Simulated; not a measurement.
# Pt2Yb2, PBE: a self-consistent calculation at fixed positions

Program: an electronic-structure code (development build), plane waves with its own PAW datasets. The cell is a known structure type with other elements put in, at an estimated volume. It was generated, and needn't be a real material.

## Input

Lengths are in Å, energies in eV and positions fractional. Keys for the starting density, mixing and convergence are left out.

```yaml
crystal:
  lattice:
    - [3.35919016, 3.35919016, 0.0]
    - [3.35919016, -3.35919016, 0.0]
    - [0.0, 0.0, 3.35919016]
  atoms:
    - { symbol: Pt, position: [0.0, 0.0, 0.0] }
    - { symbol: Pt, position: [0.5, 0.5, 0.0] }
    - { symbol: Yb, position: [0.0, 0.5, 0.5] }
    - { symbol: Yb, position: [0.5, 0.0, 0.5] }
kpoints:
  mp_grid: { grid: [4, 4, 5], shift: [0.5, 0.5, 0.5] }
magnetization:
  spin_polarized: true
scf:
  occupations: { method: gaussian, width: 0.0508 }
hamiltonian:
  pseudopotentials: { kind: paw }
  xc: pbe
basis:
  ecutwfc: 420
```

## Result

- Free energy: -52639.7566 eV per cell, -13159.9392 eV per atom (its zero depends on the PAW datasets)
- Energy extrapolated to zero smearing: -52639.7492 eV per cell
- Valence electrons: 84
- k-points at the start of the run: 9
- Spin: collinear
- Total spin moment of the cell: about 0.7 μB

Electrons near each atom are the smooth valence density's integral over a sphere (radii in Å: Pt 1.40, Yb 1.40). The spheres may overlap, only waves up to 11 Å⁻¹ are summed, and the values aren't ionic charges. The spin moments are the program's own, from other spheres that don't overlap.

| Atom | Electrons | Spin moment, μB |
|---|---|---|
| Pt 1 | 17.09 | 0.04 |
| Pt 2 | 17.09 | 0.04 |
| Yb 3 | 22.25 | 0.30 |
| Yb 4 | 22.25 | 0.30 |

Long-wave Fourier components of the smooth valence density, as the integral over the cell of the density times exp(-iG·r), in electrons:

| h k l | d, Å | Re | Im |
|---|---|---|---|
| 0 0 1 | 3.359 | -11.0 | 0.00 |
| 1 1 0 | 3.359 | -11.0 | 0.00 |
| 1 -1 0 | 3.359 | -11.0 | 0.00 |
| 0 2 0 | 2.375 | 44.6 | 0.00 |
| 1 1 1 | 2.375 | 44.5 | 0.00 |
| 1 1 -1 | 2.375 | 44.5 | 0.00 |
| 1 -1 1 | 2.375 | 44.5 | 0.00 |
| 1 -1 -1 | 2.375 | 44.5 | 0.00 |
| 2 0 0 | 2.375 | 44.6 | 0.00 |
| 0 2 1 | 1.939 | -11.1 | 0.00 |
| 0 2 -1 | 1.939 | -11.1 | 0.00 |
| 2 0 1 | 1.939 | -11.1 | 0.00 |
| 2 0 -1 | 1.939 | -11.1 | 0.00 |
| 0 0 2 | 1.680 | 27.9 | 0.00 |

This state isn't known to be the ground state.
